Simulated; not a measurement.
# S8Sc4Hg2, r2SCAN: a self-consistent calculation at fixed positions

Program: an electronic-structure code (development build), plane waves with its own PAW datasets. The cell is a slab in vacuum. It was generated, and needn't be a real material.

## Input

Lengths are in Å, energies in eV and positions fractional. Keys for the starting density, mixing and convergence are left out.

```yaml
crystal:
  lattice:
    - [7.727512, 0.0, 0.0]
    - [4.113854, 6.509394, 0.0]
    - [0.0, 0.0, 22.60577963]
  atoms:
    - { symbol: S, position: [0.434231, 0.453455, 0.41325881] }
    - { symbol: S, position: [0.93368, 0.940869, 0.41476455] }
    - { symbol: S, position: [0.443084, 0.937022, 0.41252266] }
    - { symbol: S, position: [0.603209, 0.131273, 0.55334742] }
    - { symbol: S, position: [0.596365, 0.625054, 0.54967565] }
    - { symbol: S, position: [0.08219, 0.131238, 0.55133698] }
    - { symbol: S, position: [0.923493, 0.454965, 0.41072631] }
    - { symbol: S, position: [0.098646, 0.632452, 0.5532902] }
    - { symbol: Sc, position: [0.756878, 0.79338, 0.48361011] }
    - { symbol: Sc, position: [0.913043, 0.979977, 0.62398997] }
    - { symbol: Sc, position: [0.767771, 0.283627, 0.48353232] }
    - { symbol: Sc, position: [0.259525, 0.79662, 0.48221046] }
    - { symbol: Hg, position: [0.252199, 0.307718, 0.58462081] }
    - { symbol: Hg, position: [0.270676, 0.273872, 0.37601004] }
kpoints:
  mp_grid: { grid: [3, 3, 1], shift: [0.5, 0.5, 0.0] }
magnetization:
  spin_polarized: false
scf:
  occupations: { method: fermi_dirac }
  lower_state_search: "off"
hamiltonian:
  pseudopotentials: { kind: paw }
  xc: r2scan
efield:
  axis: 3
  dipole_correction: true
basis:
  ecutwfc: 500
```

## Result

- Free energy: -43478.2019 eV per cell, -3105.5859 eV per atom (its zero depends on the PAW datasets)
- Energy extrapolated to zero smearing: -43478.0888 eV per cell
- Valence electrons: 132
- k-points at the start of the run: 5
- Spin: not polarised

Electrons near each atom are the smooth valence density's integral over a sphere (radii in Å: S 1.32, Sc 1.40, Hg 1.40). The spheres may overlap, only waves up to 11 Å⁻¹ are summed, and the values aren't ionic charges.

| Atom | Electrons |
|---|---|
| S 1 | 5.25 |
| S 2 | 5.23 |
| S 3 | 5.33 |
| S 4 | 5.42 |
| S 5 | 5.30 |
| S 6 | 5.39 |
| S 7 | 5.25 |
| S 8 | 5.48 |
| Sc 9 | 9.32 |
| Sc 10 | 9.27 |
| Sc 11 | 9.36 |
| Sc 12 | 9.34 |
| Hg 13 | 18.77 |
| Hg 14 | 18.66 |

Long-wave Fourier components of the smooth valence density, as its integral over the cell times exp(-iG·r), in electrons:

| h k l | d, Å | Re | Im |
|---|---|---|---|
| 0 0 1 | 22.606 | -114 | -4.65 |
| 0 0 2 | 11.303 | 68.9 | 5.19 |
| 0 0 3 | 7.535 | -18.3 | -0.46 |
| 1 1 0 | 6.756 | -16.5 | 13.9 |
| 1 0 0 | 6.532 | 6.15 | -20.0 |
| 0 1 0 | 6.509 | 2.85 | -23.2 |
| 1 1 1 | 6.473 | 6.86 | -1.99 |
| 1 1 -1 | 6.473 | 15.9 | -17.8 |
| 1 0 1 | 6.276 | -10.1 | 21.0 |
| 1 0 -1 | 6.276 | 0.97 | 6.97 |
| 0 1 1 | 6.255 | -5.09 | 21.1 |
| 0 1 -1 | 6.255 | 1.21 | 11.4 |
| 1 1 2 | 5.799 | 8.75 | -7.89 |
| 1 1 -2 | 5.799 | -6.10 | 8.31 |

This state isn't known to be the ground state.
